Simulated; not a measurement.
# C4B4Nd2, a composed functional: a self-consistent calculation at fixed positions

Program: an electronic-structure code (development build), plane waves with its own PAW datasets. The cell is strained, with displaced atoms. It was generated, and needn't be a real material.

## Input

Lengths are in Å, energies in eV and positions fractional. Keys for the starting density, mixing and convergence are left out.

```yaml
crystal:
  lattice:
    - [5.306304, -0.009306, 0.014295]
    - [-0.009306, 5.284464, -0.003922]
    - [0.010003, -0.002745, 3.724169]
  atoms:
    - { symbol: C, position: [0.164728, 0.6486, 0.485521] }
    - { symbol: C, position: [0.337922, 0.153463, 0.497771] }
    - { symbol: C, position: [0.843042, 0.337181, 0.497837] }
    - { symbol: C, position: [0.658503, 0.830573, 0.504448] }
    - { symbol: B, position: [0.352527, 0.859909, 0.501294] }
    - { symbol: B, position: [0.141146, 0.35894, 0.501358] }
    - { symbol: B, position: [0.639299, 0.137126, 0.491945] }
    - { symbol: B, position: [0.856446, 0.639795, 0.495935] }
    - { symbol: Nd, position: [0.995996, 0.002884, 0.988531] }
    - { symbol: Nd, position: [0.49653, 0.510828, 0.008558] }
kpoints:
  mp_grid: { grid: [4, 4, 5], shift: [0.0, 0.0, 0.5] }
magnetization:
  spin_polarized: false
scf:
  occupations: { method: fermi_dirac }
  lower_state_search: "off"
hamiltonian:
  pseudopotentials: { kind: paw }
  xc:
    exchange: { pbe: { weight: 1.0, kappa: 0.698, mu: 0.1598 } }
    correlation: { pbe: { weight: 1.0, beta: 0.0409 } }
basis:
  ecutwfc: 420
```

## Result

- Free energy: -16170.8109 eV per cell, -1617.0811 eV per atom (its zero depends on the PAW datasets)
- Energy extrapolated to zero smearing: -16170.3029 eV per cell
- Valence electrons: 56
- k-points at the start of the run: 42
- Spin: not polarised

Electrons near each atom are the smooth valence density's integral over a sphere (radii in Å: C 1.06, B 1.15, Nd 1.40). The spheres may overlap, only waves up to 11 Å⁻¹ are summed, and the values aren't ionic charges.

| Atom | Electrons |
|---|---|
| C 1 | 4.37 |
| C 2 | 4.36 |
| C 3 | 4.34 |
| C 4 | 4.35 |
| B 5 | 3.93 |
| B 6 | 3.99 |
| B 7 | 3.81 |
| B 8 | 3.91 |
| Nd 9 | 11.68 |
| Nd 10 | 11.68 |

Long-wave Fourier components of the smooth valence density, as its integral over the cell times exp(-iG·r), in electrons:

| h k l | d, Å | Re | Im |
|---|---|---|---|
| 1 0 0 | 5.306 | 0.01 | -0.15 |
| 0 1 0 | 5.284 | -0.15 | 0.56 |
| 1 -1 0 | 3.751 | 10.5 | 1.37 |
| 1 1 0 | 3.738 | 10.3 | -0.67 |
| 0 0 1 | 3.724 | -2.24 | -0.22 |
| 1 0 1 | 3.056 | -0.18 | 0.87 |
| 0 1 -1 | 3.046 | 0.07 | -0.68 |
| 0 1 1 | 3.042 | 0.21 | 1.32 |
| 1 0 -1 | 3.041 | 0.16 | -0.57 |
| 2 0 0 | 2.653 | 6.13 | 0.54 |
| 1 -1 1 | 2.649 | 15.0 | 0.91 |
| 0 2 0 | 2.642 | 6.45 | -1.29 |
| 1 1 1 | 2.642 | 15.4 | 0.04 |
| 1 -1 -1 | 2.636 | 15.0 | 0.16 |

This state isn't known to be the ground state.
